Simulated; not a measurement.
# Er2Mn2Cl4, PBE: a self-consistent calculation at fixed positions

Program: an electronic-structure code (development build), plane waves with its own PAW datasets. The cell is a known structure type with other elements put in, at an estimated volume. It was generated, and needn't be a real material.

## Input

Lengths are in Å, energies in eV and positions fractional. Keys for the starting density, mixing and convergence are left out.

```yaml
crystal:
  lattice:
    - [4.31674691, 0.0, 0.0]
    - [2.15837395, -9.03469509, 0.0]
    - [0.0, 0.0, -4.30535961]
  atoms:
    - { symbol: Er, position: [0.10553, 0.78894, 0.75] }
    - { symbol: Er, position: [0.89447, 0.21106, 0.25] }
    - { symbol: Mn, position: [0.32389, 0.35222, 0.75] }
    - { symbol: Mn, position: [0.67611, 0.64778, 0.25] }
    - { symbol: Cl, position: [0.46055, 0.0789, 0.75] }
    - { symbol: Cl, position: [0.53945, 0.9211, 0.25] }
    - { symbol: Cl, position: [0.74973, 0.50054, 0.75] }
    - { symbol: Cl, position: [0.25027, 0.49946, 0.25] }
kpoints:
  mp_grid: { grid: [4, 2, 4], shift: [0.5, 0.0, 0.5] }
magnetization:
  spin_polarized: true
scf:
  occupations: { method: gaussian, width: 0.0121 }
hamiltonian:
  pseudopotentials: { kind: paw }
  xc: pbe
basis:
  ecutwfc: 420
```

## Result

- Free energy: -36292.8998 eV per cell, -4536.6125 eV per atom (its zero depends on the PAW datasets)
- Energy extrapolated to zero smearing: -36292.8993 eV per cell
- Valence electrons: 102
- k-points at the start of the run: 16 (the crystal's symmetry wasn't imposed)
- Spin: collinear
- Total spin moment of the cell: about 10.7 μB

Electrons near each atom are the smooth valence density's integral over a sphere (radii in Å: Er 1.40, Mn 1.40, Cl 1.28). The spheres may overlap, only waves up to 11 Å⁻¹ are summed, and the values aren't ionic charges. The spin moments are the program's own, from other spheres that don't overlap.

| Atom | Electrons | Spin moment, μB |
|---|---|---|
| Er 1 | 19.86 | 2.09 |
| Er 2 | 19.86 | 2.09 |
| Mn 3 | 14.23 | 3.27 |
| Mn 4 | 14.23 | 3.27 |
| Cl 5 | 6.28 | -0.01 |
| Cl 6 | 6.28 | -0.01 |
| Cl 7 | 6.32 | 0.05 |
| Cl 8 | 6.32 | 0.05 |

Long-wave Fourier components of the smooth valence density, as its integral over the cell times exp(-iG·r), in electrons:

| h k l | d, Å | Re | Im |
|---|---|---|---|
| 0 1 0 | 9.035 | -8.66 | 0.00 |
| 0 2 0 | 4.517 | -22.7 | 0.00 |
| 1 1 0 | 4.199 | 6.60 | 0.00 |
| 1 0 0 | 4.199 | 6.60 | 0.00 |
| 0 1 1 | 3.887 | -8.89 | 0.00 |
| 0 1 -1 | 3.887 | 8.89 | 0.00 |
| 1 2 0 | 3.509 | 3.19 | 0.00 |
| 1 -1 0 | 3.509 | 3.19 | 0.00 |
| 0 2 1 | 3.117 | -28.2 | 0.00 |
| 0 2 -1 | 3.117 | 28.2 | 0.00 |
| 0 3 0 | 3.012 | -6.28 | 0.00 |
| 1 1 1 | 3.006 | -31.1 | 0.00 |
| 1 1 -1 | 3.006 | 31.2 | 0.00 |
| 1 0 1 | 3.006 | 31.1 | 0.00 |

This state isn't known to be the ground state. An open f shell has many self-consistent states, and a run often ends in a higher one.
